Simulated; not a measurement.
# Co2PdS2Sn2, r2SCAN with spin-orbit coupling: a self-consistent calculation at fixed positions

Program: an electronic-structure code (development build), plane waves with its own PAW datasets. The cell is a crystal's, with a point defect. It was generated, and needn't be a real material.

## Input

Lengths are in Å, energies in eV and positions fractional. Keys for the starting density, mixing and convergence are left out.

```yaml
crystal:
  lattice:
    - [2.710993, 4.699341, 0.000629]
    - [-2.71178, 4.699795, 0.00292]
    - [-0.001609, -3.131368, 4.431397]
  atoms:
    - { symbol: Co, position: [0.037928, 0.959683, 0.492567] }
    - { symbol: Pd, position: [0.491898, 0.990775, 0.477423] }
    - { symbol: Co, position: [0.995676, 0.508569, 0.551807] }
    - { symbol: S, position: [0.323305, 0.265654, 0.883083] }
    - { symbol: S, position: [0.745508, 0.723201, 0.194569] }
    - { symbol: Sn, position: [0.468023, 0.52774, 0.478397] }
    - { symbol: Sn, position: [0.039869, 0.987024, 0.986703] }
kpoints:
  mp_grid: { grid: [4, 4, 4], shift: [0.0, 0.0, 0.0] }
magnetization:
  noncollinear: true
  spin_orbit: true
scf:
  occupations: { method: fermi_dirac }
hamiltonian:
  pseudopotentials: { kind: paw_fr }
  xc: r2scan
total_charge: 1
basis:
  ecutwfc: 500
```

## Result

- Free energy: -31121.3666 eV per cell, -4445.9095 eV per atom (its zero depends on the PAW datasets)
- Energy extrapolated to zero smearing: -31121.3049 eV per cell
- Valence electrons: 91
- k-points at the start of the run: 36
- Spin: spinor wavefunctions, with every site's spin moment under 0.01 μB

Electrons near each atom are the smooth valence density's integral over a sphere (radii in Å: Co 1.39, Pd 1.40, S 1.32, Sn 1.40). The spheres may overlap, only waves up to 11 Å⁻¹ are summed, and the values aren't ionic charges.

| Atom | Electrons |
|---|---|
| Co 1 | 17.26 |
| Pd 2 | 17.91 |
| Co 3 | 16.98 |
| S 4 | 5.48 |
| S 5 | 5.84 |
| Sn 6 | 12.28 |
| Sn 7 | 12.18 |

Long-wave Fourier components of the smooth valence density, as its integral over the cell times exp(-iG·r), in electrons:

| h k l | d, Å | Re | Im |
|---|---|---|---|
| 0 0 1 | 4.433 | -38.5 | 0.31 |
| 0 1 0 | 4.431 | 13.1 | 8.02 |
| 1 1 -1 | 4.430 | 11.8 | 2.74 |
| 1 0 0 | 4.428 | 12.4 | -8.08 |
| 1 1 0 | 3.839 | -0.78 | -1.06 |
| 1 0 -1 | 3.837 | -0.92 | -4.88 |
| 0 1 -1 | 3.834 | -0.99 | -2.70 |
| 0 1 1 | 2.715 | 7.00 | -10.0 |
| 1 1 -2 | 2.713 | 8.68 | -9.34 |
| 1 0 1 | 2.713 | 4.13 | 7.83 |
| 1 2 -1 | 2.713 | 6.01 | -8.23 |
| 2 1 -1 | 2.713 | 7.13 | 3.27 |
| 1 -1 0 | 2.711 | 5.86 | -7.44 |
| 1 1 1 | 2.315 | 5.78 | -2.71 |

A later search on this cell and these settings reached a lower state, so the state above isn't the ground state.
